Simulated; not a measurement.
# SrO6NH3, PBE: a self-consistent calculation at fixed positions

Program: an electronic-structure code (development build), plane waves with its own PAW datasets. The cell is a crystal's, with a point defect. It was generated, and needn't be a real material.

## Input

Lengths are in Å, energies in eV and positions fractional. Keys for the starting density, mixing and convergence are left out.

```yaml
crystal:
  lattice:
    - [3.254522, 5.796969, -0.053033]
    - [-3.260932, 5.80067, 0.01729]
    - [-0.037895, -0.01112, 3.487673]
  atoms:
    - { symbol: Sr, position: [0.352028, 0.325708, 0.982025] }
    - { symbol: O, position: [0.989947, 0.202798, 0.984213] }
    - { symbol: O, position: [0.182333, 0.821105, 0.993729] }
    - { symbol: O, position: [0.800725, 0.008491, 0.985832] }
    - { symbol: "N", position: [0.995438, 0.99682, 0.021897] }
    - { symbol: O, position: [0.45054, 0.001207, 0.50255] }
    - { symbol: O, position: [0.999579, 0.545119, 0.512318] }
    - { symbol: O, position: [0.552526, 0.441478, 0.501995] }
    - { symbol: H, position: [0.309058, 0.004155, 0.528898] }
    - { symbol: H, position: [0.002768, 0.686021, 0.514417] }
    - { symbol: H, position: [0.691081, 0.310449, 0.514965] }
kpoints:
  mp_grid: { grid: [3, 3, 5], shift: [0.5, 0.5, 0.0] }
magnetization:
  spin_polarized: true
scf:
  occupations: { method: fermi_dirac }
hamiltonian:
  pseudopotentials: { kind: paw }
  xc: pbe
total_charge: 1
basis:
  ecutwfc: 420
```

## Result

- Free energy: -7374.1210 eV per cell, -670.3746 eV per atom (its zero depends on the PAW datasets)
- Energy extrapolated to zero smearing: -7374.0041 eV per cell
- Valence electrons: 53
- k-points at the start of the run: 23
- Spin: collinear
- Total spin moment of the cell: about 3.0 μB

Electrons near each atom are the smooth valence density's integral over a sphere (radii in Å: Sr 1.40, O 0.95, N 1.02, H 0.66). The spheres may overlap, only waves up to 11 Å⁻¹ are summed, and the values aren't ionic charges. The spin moments are the program's own, from other spheres that don't overlap.

| Atom | Electrons | Spin moment, μB |
|---|---|---|
| Sr 1 | 8.01 | 0.02 |
| O 2 | 5.63 | 0.27 |
| O 3 | 6.03 | 0.07 |
| O 4 | 5.88 | 0.10 |
| N 5 | 6.63 | -0.01 |
| O 6 | 5.60 | 0.23 |
| O 7 | 5.57 | 0.25 |
| O 8 | 5.68 | 0.19 |
| H 9 | 1.13 | 0.00 |
| H 10 | 1.10 | 0.00 |
| H 11 | 1.31 | 0.00 |

Long-wave Fourier components of the smooth valence density, as its integral over the cell times exp(-iG·r), in electrons:

| h k l | d, Å | Re | Im |
|---|---|---|---|
| 1 1 0 | 5.799 | 5.24 | 6.90 |
| 0 1 0 | 5.683 | 5.22 | -7.67 |
| 1 0 0 | 5.677 | 4.12 | -5.14 |
| 0 0 1 | 3.487 | 6.81 | 1.92 |
| 1 2 0 | 3.326 | 2.98 | -1.48 |
| 2 1 0 | 3.323 | 2.40 | 0.48 |
| 1 -1 0 | 3.257 | 1.38 | -2.55 |
| 1 0 -1 | 3.001 | 11.1 | -3.38 |
| 1 1 -1 | 2.997 | 12.7 | 4.60 |
| 0 1 1 | 2.993 | 12.8 | -4.27 |
| 1 1 1 | 2.980 | 11.7 | 3.57 |
| 0 1 -1 | 2.951 | 11.3 | -3.58 |
| 1 0 1 | 2.942 | 11.6 | -3.03 |
| 2 2 0 | 2.899 | 9.21 | -2.83 |

This state isn't known to be the ground state.
